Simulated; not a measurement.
# Ir4B4Ba2, PBE with spin-orbit coupling: a self-consistent calculation at fixed positions

Program: an electronic-structure code (development build), plane waves with its own PAW datasets. The cell is strained, with displaced atoms. It was generated, and needn't be a real material.

## Input

Lengths are in Å, energies in eV and positions fractional. Keys for the starting density, mixing and convergence are left out.

```yaml
crystal:
  lattice:
    - [-0.023337, 7.854362, -0.09505]
    - [3.921171, -0.011668, 0.00397]
    - [1.948996, 2.02664, -5.708391]
  atoms:
    - { symbol: Ir, position: [0.379333, 0.261274, 0.486502] }
    - { symbol: Ir, position: [0.878074, 0.234097, 0.50615] }
    - { symbol: Ir, position: [0.11272, 0.700855, 0.516863] }
    - { symbol: Ir, position: [0.637422, 0.748842, 0.506349] }
    - { symbol: B, position: [0.183136, 0.363585, 0.261405] }
    - { symbol: B, position: [0.68343, 0.35437, 0.259884] }
    - { symbol: B, position: [0.303436, 0.638876, 0.757846] }
    - { symbol: B, position: [0.797426, 0.635017, 0.760914] }
    - { symbol: Ba, position: [0.985334, 0.998265, 0.004414] }
    - { symbol: Ba, position: [0.483782, 0.978406, 0.008248] }
kpoints:
  mp_grid: { grid: [3, 5, 3], shift: [0.5, 0.5, 0.0] }
magnetization:
  noncollinear: true
  spin_orbit: true
scf:
  occupations: { method: fermi_dirac }
hamiltonian:
  pseudopotentials: { kind: paw_fr }
  xc: pbe
basis:
  ecutwfc: 420
```

## Result

- Free energy: -60399.7296 eV per cell, -6039.9730 eV per atom (its zero depends on the PAW datasets)
- Energy extrapolated to zero smearing: -60399.6168 eV per cell
- Valence electrons: 100
- k-points at the start of the run: 23
- Spin: spinor wavefunctions, with every site's spin moment under 0.01 μB

Electrons near each atom are the smooth valence density's integral over a sphere (radii in Å: Ir 1.40, B 1.15, Ba 1.40). The spheres may overlap, only waves up to 11 Å⁻¹ are summed, and the values aren't ionic charges.

| Atom | Electrons |
|---|---|
| Ir 1 | 15.85 |
| Ir 2 | 15.95 |
| Ir 3 | 15.91 |
| Ir 4 | 15.90 |
| B 5 | 2.51 |
| B 6 | 2.50 |
| B 7 | 2.38 |
| B 8 | 2.52 |
| Ba 9 | 7.46 |
| Ba 10 | 7.45 |

Long-wave Fourier components of the smooth valence density, as its integral over the cell times exp(-iG·r), in electrons:

| h k l | d, Å | Re | Im |
|---|---|---|---|
| 1 0 0 | 7.368 | 1.52 | 1.73 |
| 0 0 1 | 5.685 | -43.6 | 0.87 |
| 1 0 1 | 5.521 | -2.17 | 0.43 |
| 1 0 -1 | 3.895 | -0.63 | -3.28 |
| 2 0 1 | 3.739 | 6.03 | 1.12 |
| 0 1 0 | 3.709 | 1.65 | 0.17 |
| 0 1 1 | 3.705 | 5.25 | 0.81 |
| 2 0 0 | 3.684 | 5.25 | 1.57 |
| 1 -1 0 | 3.482 | 0.31 | 3.15 |
| 1 1 1 | 3.464 | 3.17 | -3.78 |
| 1 -1 -1 | 3.175 | 0.20 | -0.71 |
| 1 1 0 | 3.167 | -2.37 | 3.60 |
| 1 0 2 | 3.028 | 1.93 | -1.39 |
| 0 0 2 | 2.843 | 38.1 | -1.70 |

This state isn't known to be the ground state.
